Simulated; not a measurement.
# NH2, a composed functional: a self-consistent calculation at fixed positions

Program: an electronic-structure code (development build), plane waves with its own PAW datasets. The system is an isolated atom, molecule or cluster in a periodic box.

## Input

Lengths are in Å, energies in eV and positions fractional. Keys for the starting density, mixing and convergence are left out.

```yaml
crystal:
  lattice:
    - [9.454721, 0.0, 0.0]
    - [0.0, 9.547919, 0.0]
    - [0.0, 0.0, 9.19224]
  atoms:
    - { symbol: "N", position: [0.450407141, 0.533977409, 0.50683233], spin: 1.0 }
    - { symbol: H, position: [0.466089137, 0.437359793, 0.456741501] }
    - { symbol: H, position: [0.549592859, 0.562640207, 0.543258499] }
kpoints:
  mp_grid: { grid: [1, 1, 1], shift: [0, 0, 0] }
magnetization:
  spin_polarized: true
scf:
  occupations: { method: fermi_dirac }
hamiltonian:
  pseudopotentials: { kind: paw }
  xc:
    exchange: pbe
    correlation: pbe
    exx: [{ coeff: 0.32, omega: 0.43 }, { coeff: 0.076 }]
basis:
  ecutwfc: 420
```

## Result

- Free energy: -414.1205 eV per cell, -138.0402 eV per atom (its zero depends on the PAW datasets)
- Valence electrons: 7
- k-points at the start of the run: 1
- Spin: collinear
- Total spin moment of the cell: about 1.0 μB

Electrons near each atom are the smooth valence density's integral over a sphere (radii in Å: N 1.02, H 0.66). The spheres may overlap, only waves up to 11 Å⁻¹ are summed, and the values aren't ionic charges. The spin moments are the program's own, from other spheres that don't overlap.

| Atom | Electrons | Spin moment, μB |
|---|---|---|
| N 1 | 4.94 | 0.25 |
| H 2 | 0.93 | -0.01 |
| H 3 | 0.94 | -0.01 |

Long-wave Fourier components of the smooth valence density, as its integral over the cell times exp(-iG·r), in electrons:

| h k l | d, Å | Re | Im |
|---|---|---|---|
| 0 1 0 | 9.548 | -6.44 | 1.12 |
| 1 0 0 | 9.455 | -6.34 | -1.55 |
| 0 0 1 | 9.192 | -6.61 | 0.23 |
| 1 1 0 | 6.718 | 6.07 | 0.44 |
| 1 -1 0 | 6.718 | 5.62 | 2.44 |
| 0 1 1 | 6.622 | 5.90 | -1.27 |
| 0 1 -1 | 6.622 | 6.28 | -0.85 |
| 1 0 1 | 6.591 | 5.97 | 1.27 |
| 1 0 -1 | 6.591 | 6.01 | 1.67 |
| 1 1 1 | 5.424 | -5.55 | -0.23 |
| 1 1 -1 | 5.424 | -5.94 | -0.62 |
| 1 -1 1 | 5.424 | -5.47 | -2.14 |
| 1 -1 -1 | 5.424 | -5.16 | -2.49 |
| 0 2 0 | 4.774 | 5.04 | -1.89 |

This state isn't known to be the ground state.
